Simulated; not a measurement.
# Dy2H4, BLYP +U: a self-consistent calculation at fixed positions

Program: an electronic-structure code (development build), plane waves with its own PAW datasets. The cell is strained, with displaced atoms. It was generated, and needn't be a real material.

## Input

Lengths are in Å, energies in eV and positions fractional. Keys for the starting density, mixing and convergence are left out.

```yaml
crystal:
  lattice:
    - [-2.519218, 5.023003, 2.44189]
    - [2.551598, -0.001203, 2.476676]
    - [2.539036, 2.515731, 0.011359]
  atoms:
    - { symbol: Dy, position: [0.004427, 0.042797, 0.980229], spin: 5, spin_axis: [0.71036, 0.70384, 0.00318] }
    - { symbol: Dy, position: [0.509946, 0.492544, 0.994741], spin: -5, spin_axis: [0.71036, 0.70384, 0.00318] }
    - { symbol: H, position: [0.115084, 0.360339, 0.250711] }
    - { symbol: H, position: [0.609394, 0.862284, 0.278078] }
    - { symbol: H, position: [0.380483, 0.088348, 0.762378] }
    - { symbol: H, position: [0.89335, 0.618091, 0.742812] }
kpoints:
  mp_grid: { grid: [3, 6, 6], shift: [0.5, 0.0, 0.0] }
magnetization:
  noncollinear: true
  spin_orbit: false
scf:
  occupations: { method: fermi_dirac, width: 0.0401 }
hamiltonian:
  pseudopotentials: { kind: paw }
  xc: blyp
  hubbard:
    projectors: all-electron-ortho-atomic
    sites: [{ species: Dy, l: f, u_eff: 5.89 }]
basis:
  ecutwfc: 420
```

## Result

- Free energy: -21320.3933 eV per cell, -3553.3989 eV per atom (its zero depends on the PAW datasets)
- Energy extrapolated to zero smearing: -21320.3911 eV per cell
- Valence electrons: 44
- k-points at the start of the run: 108
- Spin: spinor wavefunctions
- Total spin moment of the cell: about (0.0, 0.0, 0.0) μB

Electrons near each atom are the smooth valence density's integral over a sphere (radii in Å: Dy 1.40, H 0.66). The spheres may overlap, only waves up to 11 Å⁻¹ are summed, and the values aren't ionic charges. The spin moments are the program's own, under a smooth weight round each atom that overlaps its neighbours', so an atom can show some of a neighbour's spin and they needn't add up to the total.

| Atom | Electrons | Spin moment (x, y, z), μB |
|---|---|---|
| Dy 1 | 17.92 | 3.46, 3.43, 0.02 |
| Dy 2 | 17.89 | -3.46, -3.43, -0.02 |
| H 3 | 0.75 | 0.16, 0.15, 0.00 |
| H 4 | 0.76 | -0.16, -0.16, 0.00 |
| H 5 | 0.75 | -0.10, -0.10, 0.00 |
| H 6 | 0.76 | 0.15, 0.15, 0.00 |

Eigenvalues of the Hubbard occupation matrices (spin and orbital together):

- Dy 1 4f: 0.00 0.01 0.01 0.01 0.02 1.00 1.00 1.00 1.00 1.00 1.00 1.00 1.00 1.00
- Dy 2 4f: 0.00 0.01 0.01 0.01 0.02 1.00 1.00 1.00 1.00 1.00 1.00 1.00 1.00 1.00

Long-wave Fourier components of the smooth valence density, as the integral over the cell of the density times exp(-iG·r), in electrons:

| h k l | d, Å | Re | Im |
|---|---|---|---|
| 1 0 0 | 5.753 | 0.06 | 0.52 |
| 0 1 1 | 3.059 | -0.25 | -2.91 |
| 1 0 1 | 3.029 | -0.01 | 1.47 |
| 0 1 0 | 2.994 | -0.34 | -3.81 |
| 1 -1 0 | 2.903 | 23.6 | 1.61 |
| 1 1 1 | 2.901 | 24.1 | -1.87 |
| 0 0 1 | 2.884 | 24.0 | 1.90 |
| 2 0 0 | 2.876 | 24.6 | -2.18 |
| 1 -1 -1 | 2.537 | 19.0 | -0.12 |
| 2 0 1 | 2.514 | 19.0 | -0.12 |
| 1 1 0 | 2.462 | 18.2 | -3.60 |
| 2 -1 0 | 2.318 | 0.01 | 3.79 |
| 2 1 1 | 2.287 | -0.34 | -1.56 |
| 1 0 -1 | 2.283 | -0.05 | -0.72 |

This state isn't known to be the ground state. An open f shell has many self-consistent states, and a run often ends in a higher one.
